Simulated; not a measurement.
# Si2S2Zr2, PBE: a self-consistent calculation at fixed positions

Program: an electronic-structure code (development build), plane waves with its own PAW datasets. The cell is strained, with displaced atoms. It was generated, and needn't be a real material.

## Input

Lengths are in Å, energies in eV and positions fractional. Keys for the starting density, mixing and convergence are left out.

```yaml
crystal:
  lattice:
    - [3.594414, -0.00221, 0.009829]
    - [-0.00221, 3.586987, 0.005644]
    - [0.022345, 0.01283, 8.157265]
  atoms:
    - { symbol: Si, position: [0.981534, 0.000298, 0.997175] }
    - { symbol: Si, position: [0.461913, 0.572466, 0.989021] }
    - { symbol: S, position: [0.990353, 0.464318, 0.62102] }
    - { symbol: S, position: [0.431017, 0.049441, 0.388656] }
    - { symbol: Zr, position: [0.021575, 0.57383, 0.268833] }
    - { symbol: Zr, position: [0.492582, 0.963516, 0.725411] }
kpoints:
  mp_grid: { grid: [5, 5, 3], shift: [0.5, 0.5, 0.0] }
magnetization:
  spin_polarized: false
scf:
  occupations: { method: fermi_dirac }
  lower_state_search: "off"
hamiltonian:
  pseudopotentials: { kind: paw }
  xc: pbe
basis:
  ecutwfc: 420
```

## Result

- Free energy: -11449.7631 eV per cell, -1908.2939 eV per atom (its zero depends on the PAW datasets)
- Energy extrapolated to zero smearing: -11449.7368 eV per cell
- Valence electrons: 44
- k-points at the start of the run: 38
- Spin: not polarised

Electrons near each atom are the smooth valence density's integral over a sphere (radii in Å: Si 1.40, S 1.32, Zr 1.40). The spheres may overlap, only waves up to 11 Å⁻¹ are summed, and the values aren't ionic charges.

| Atom | Electrons |
|---|---|
| Si 1 | 3.60 |
| Si 2 | 3.63 |
| S 3 | 5.46 |
| S 4 | 5.48 |
| Zr 5 | 10.07 |
| Zr 6 | 10.10 |

Long-wave Fourier components of the smooth valence density, as its integral over the cell times exp(-iG·r), in electrons:

| h k l | d, Å | Re | Im |
|---|---|---|---|
| 0 0 1 | 8.157 | -4.11 | 0.48 |
| 0 0 2 | 4.079 | -10.3 | -0.24 |
| 1 0 0 | 3.594 | 0.27 | -2.78 |
| 0 1 0 | 3.587 | 0.68 | 3.80 |
| 1 0 1 | 3.296 | -1.38 | -8.24 |
| 0 1 1 | 3.287 | 1.06 | 9.38 |
| 1 0 -1 | 3.283 | 1.74 | 9.86 |
| 0 1 -1 | 3.280 | -1.46 | -6.74 |
| 0 0 3 | 2.719 | 7.97 | 0.17 |
| 1 0 2 | 2.704 | 0.94 | -0.81 |
| 0 1 2 | 2.698 | -0.06 | -1.62 |
| 1 0 -2 | 2.689 | -1.40 | 2.14 |
| 0 1 -2 | 2.689 | 0.12 | -4.63 |
| 1 -1 0 | 2.541 | -11.4 | -1.18 |

This state isn't known to be the ground state.
